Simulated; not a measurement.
# O6Sr2GdRe, PBE: a self-consistent calculation at fixed positions

Program: an electronic-structure code (development build), plane waves with its own PAW datasets. The cell matches entry 1534228 of the Crystallography Open Database, at 0.986 times its volume per atom.

## Input

Lengths are in Å, energies in eV and positions fractional. Keys for the starting density, mixing and convergence are left out.

```yaml
crystal:
  lattice:
    - [0.0, 4.099613, 4.099613]
    - [4.099613, 0.0, 4.099613]
    - [4.099613, 4.099613, 0.0]
  atoms:
    - { symbol: O, position: [0.75, 0.25, 0.25] }
    - { symbol: O, position: [0.25, 0.75, 0.25] }
    - { symbol: O, position: [0.25, 0.75, 0.75] }
    - { symbol: O, position: [0.75, 0.25, 0.75] }
    - { symbol: O, position: [0.25, 0.25, 0.75] }
    - { symbol: O, position: [0.75, 0.75, 0.25] }
    - { symbol: Sr, position: [0.25, 0.25, 0.25] }
    - { symbol: Sr, position: [0.75, 0.75, 0.75] }
    - { symbol: Gd, position: [0.5, 0.5, 0.5] }
    - { symbol: Re, position: [0.0, 0.0, 0.0] }
kpoints:
  mp_grid: { grid: [4, 4, 4], shift: [0.0, 0.0, 0.0] }
magnetization:
  spin_polarized: false
scf:
  occupations: { method: fermi_dirac }
  lower_state_search: "off"
hamiltonian:
  pseudopotentials: { kind: paw }
  xc: pbe
basis:
  ecutwfc: 420
```

## Result

- Free energy: -30695.2456 eV per cell, -3069.5246 eV per atom (its zero depends on the PAW datasets)
- Energy extrapolated to zero smearing: -30694.9036 eV per cell
- Valence electrons: 89
- k-points at the start of the run: 8
- Spin: not polarised

Electrons near each atom are the smooth valence density's integral over a sphere (radii in Å: O 0.95, Sr 1.40, Gd 1.40, Re 1.40). The spheres may overlap, only waves up to 11 Å⁻¹ are summed, and the values aren't ionic charges.

| Atom | Electrons |
|---|---|
| O 1 | 5.71 |
| O 2 | 5.71 |
| O 3 | 5.71 |
| O 4 | 5.71 |
| O 5 | 5.71 |
| O 6 | 5.71 |
| Sr 7 | 7.97 |
| Sr 8 | 7.97 |
| Gd 9 | 16.90 |
| Re 10 | 13.89 |

Long-wave Fourier components of the smooth valence density, as its integral over the cell times exp(-iG·r), in electrons:

| h k l | d, Å | Re | Im |
|---|---|---|---|
| 0 0 1 | 4.734 | -2.75 | 0.00 |
| 0 1 0 | 4.734 | -2.75 | 0.00 |
| 1 0 0 | 4.734 | -2.75 | 0.00 |
| 1 1 1 | 4.734 | -2.75 | 0.00 |
| 0 1 1 | 4.100 | 21.5 | 0.00 |
| 1 0 1 | 4.100 | 21.5 | 0.00 |
| 1 1 0 | 4.100 | 21.5 | 0.00 |
| 0 1 -1 | 2.899 | 18.0 | 0.00 |
| 1 0 -1 | 2.899 | 18.0 | 0.00 |
| 1 1 2 | 2.899 | 18.0 | 0.00 |
| 1 2 1 | 2.899 | 18.0 | 0.00 |
| 1 -1 0 | 2.899 | 18.0 | 0.00 |
| 2 1 1 | 2.899 | 18.0 | 0.00 |
| 0 1 2 | 2.472 | -2.27 | 0.00 |

This state isn't known to be the ground state.
